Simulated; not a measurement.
# Y2C2I2, a composed functional: a self-consistent calculation at fixed positions

Program: an electronic-structure code (development build), plane waves with its own PAW datasets. The cell is a known structure type with other elements put in, at an estimated volume, with no exact symmetry. It was generated, and needn't be a real material.

## Input

Lengths are in Å, energies in eV and positions fractional. Keys for the starting density, mixing and convergence are left out.

```yaml
crystal:
  lattice:
    - [0.06253813, 3.93590079, -0.04926189]
    - [3.61445428, -1.90992615, 0.01565034]
    - [0.57618568, 0.14125039, -10.48463829]
  atoms:
    - { symbol: "Y", position: [0.200677, 0.304422, 0.863456] }
    - { symbol: "Y", position: [0.884434, 0.74577, 0.141812] }
    - { symbol: C, position: [0.444594, 0.833519, 0.982689] }
    - { symbol: C, position: [0.56383, 0.140139, 0.027425] }
    - { symbol: I, position: [0.230802, 0.348516, 0.336613] }
    - { symbol: I, position: [0.834584, 0.705662, 0.662369] }
kpoints:
  mp_grid: { grid: [5, 5, 2], shift: [0.5, 0.5, 0.0] }
magnetization:
  spin_polarized: false
scf:
  occupations: { method: fermi_dirac }
  lower_state_search: "off"
hamiltonian:
  pseudopotentials: { kind: paw }
  xc: { exchange: b88, correlation: pbe }
basis:
  ecutwfc: 420
```

## Result

- Free energy: -23302.5151 eV per cell, -3883.7525 eV per atom (its zero depends on the PAW datasets)
- Energy extrapolated to zero smearing: -23302.4917 eV per cell
- Valence electrons: 64
- k-points at the start of the run: 26
- Spin: not polarised

Electrons near each atom are the smooth valence density's integral over a sphere (radii in Å: Y 1.40, C 1.06, I 1.40). The spheres may overlap, only waves up to 11 Å⁻¹ are summed, and the values aren't ionic charges.

| Atom | Electrons |
|---|---|
| Y 1 | 8.89 |
| Y 2 | 8.86 |
| C 3 | 4.39 |
| C 4 | 4.36 |
| I 5 | 15.16 |
| I 6 | 15.15 |

Long-wave Fourier components of the smooth valence density, as its integral over the cell times exp(-iG·r), in electrons:

| h k l | d, Å | Re | Im |
|---|---|---|---|
| 0 0 1 | 10.481 | 3.79 | -0.51 |
| 0 0 2 | 5.240 | -9.17 | -0.42 |
| 0 1 0 | 3.639 | -9.34 | 2.35 |
| 1 0 0 | 3.505 | 8.48 | -3.14 |
| 0 1 1 | 3.499 | -2.41 | 0.84 |
| 0 0 3 | 3.494 | 17.2 | 0.27 |
| 1 -1 0 | 3.417 | 20.3 | -1.03 |
| 0 1 -1 | 3.378 | 15.2 | -1.96 |
| 1 0 1 | 3.375 | -14.6 | 1.32 |
| 1 0 -1 | 3.276 | 5.33 | -2.11 |
| 1 -1 -1 | 3.254 | -13.4 | 0.02 |
| 1 -1 1 | 3.244 | -0.41 | 0.60 |
| 0 1 2 | 3.071 | 32.2 | -5.38 |
| 1 0 2 | 2.983 | 17.2 | -4.70 |

This state isn't known to be the ground state.
